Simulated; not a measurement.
# SrC2Ag4Dy4, a composed functional: a self-consistent calculation at fixed positions

Program: an electronic-structure code (development build), plane waves with its own PAW datasets. The cell is a stack of two films. It was generated, and needn't be a real material.

## Input

Lengths are in Å, energies in eV and positions fractional. Keys for the starting density, mixing and convergence are left out.

```yaml
crystal:
  lattice:
    - [3.879343, 0.004098, 0.008039]
    - [0.004098, 3.876481, -0.005861]
    - [0.035802, -0.026103, 17.222125]
  atoms:
    - { symbol: Sr, position: [0.905393, 0.058169, 0.108688] }
    - { symbol: C, position: [0.384708, 0.563271, 0.148818] }
    - { symbol: C, position: [0.384591, 0.542298, 0.072105] }
    - { symbol: Ag, position: [0.524091, 0.916553, 0.291236] }
    - { symbol: Ag, position: [0.542377, 0.904054, 0.477391] }
    - { symbol: Ag, position: [0.522043, 0.911676, 0.659844] }
    - { symbol: Ag, position: [0.524272, 0.908664, 0.845161] }
    - { symbol: Dy, position: [0.026758, 0.405361, 0.383642] }
    - { symbol: Dy, position: [0.025182, 0.407323, 0.566826] }
    - { symbol: Dy, position: [0.032859, 0.413514, 0.746705] }
    - { symbol: Dy, position: [0.048632, 0.395014, 0.937977] }
kpoints:
  mp_grid: { grid: [5, 5, 1], shift: [0.5, 0.5, 0.5] }
magnetization:
  spin_polarized: false
scf:
  occupations: { method: fermi_dirac }
  lower_state_search: standard
hamiltonian:
  pseudopotentials: { kind: paw }
  xc: { exchange: r2scan, correlation: pbesol }
basis:
  ecutwfc: 500
```

## Result

- Free energy: -77016.0125 eV per cell, -7001.4557 eV per atom (its zero depends on the PAW datasets)
- Energy extrapolated to zero smearing: -77015.3619 eV per cell
- Valence electrons: 174
- k-points at the start of the run: 13
- Spin: not polarised

Electrons near each atom are the smooth valence density's integral over a sphere (radii in Å: Sr 1.40, C 1.06, Ag 1.40, Dy 1.40). The spheres may overlap, only waves up to 11 Å⁻¹ are summed, and the values aren't ionic charges.

| Atom | Electrons |
|---|---|
| Sr 1 | 8.07 |
| C 2 | 4.05 |
| C 3 | 4.12 |
| Ag 4 | 18.01 |
| Ag 5 | 18.16 |
| Ag 6 | 18.17 |
| Ag 7 | 18.13 |
| Dy 8 | 17.78 |
| Dy 9 | 17.85 |
| Dy 10 | 17.83 |
| Dy 11 | 17.79 |

Long-wave Fourier components of the smooth valence density, as its integral over the cell times exp(-iG·r), in electrons:

| h k l | d, Å | Re | Im |
|---|---|---|---|
| 0 0 1 | 17.222 | -24.3 | 21.5 |
| 0 0 2 | 8.611 | -0.50 | 16.1 |
| 0 0 3 | 5.741 | 3.07 | 0.62 |
| 0 0 4 | 4.306 | -10.8 | -2.69 |
| 1 0 0 | 3.879 | -0.25 | -2.49 |
| 0 1 0 | 3.877 | 1.22 | -1.53 |
| 1 0 1 | 3.788 | 9.17 | 2.56 |
| 0 1 -1 | 3.784 | -8.97 | 2.38 |
| 1 0 -1 | 3.781 | 3.70 | -12.0 |
| 0 1 1 | 3.779 | -1.28 | -11.7 |
| 1 0 2 | 3.542 | 17.8 | -1.39 |
| 0 1 -2 | 3.539 | -15.0 | -8.52 |
| 1 0 -2 | 3.531 | 15.8 | -2.08 |
| 0 1 2 | 3.531 | -12.3 | -10.5 |

This state isn't known to be the ground state.
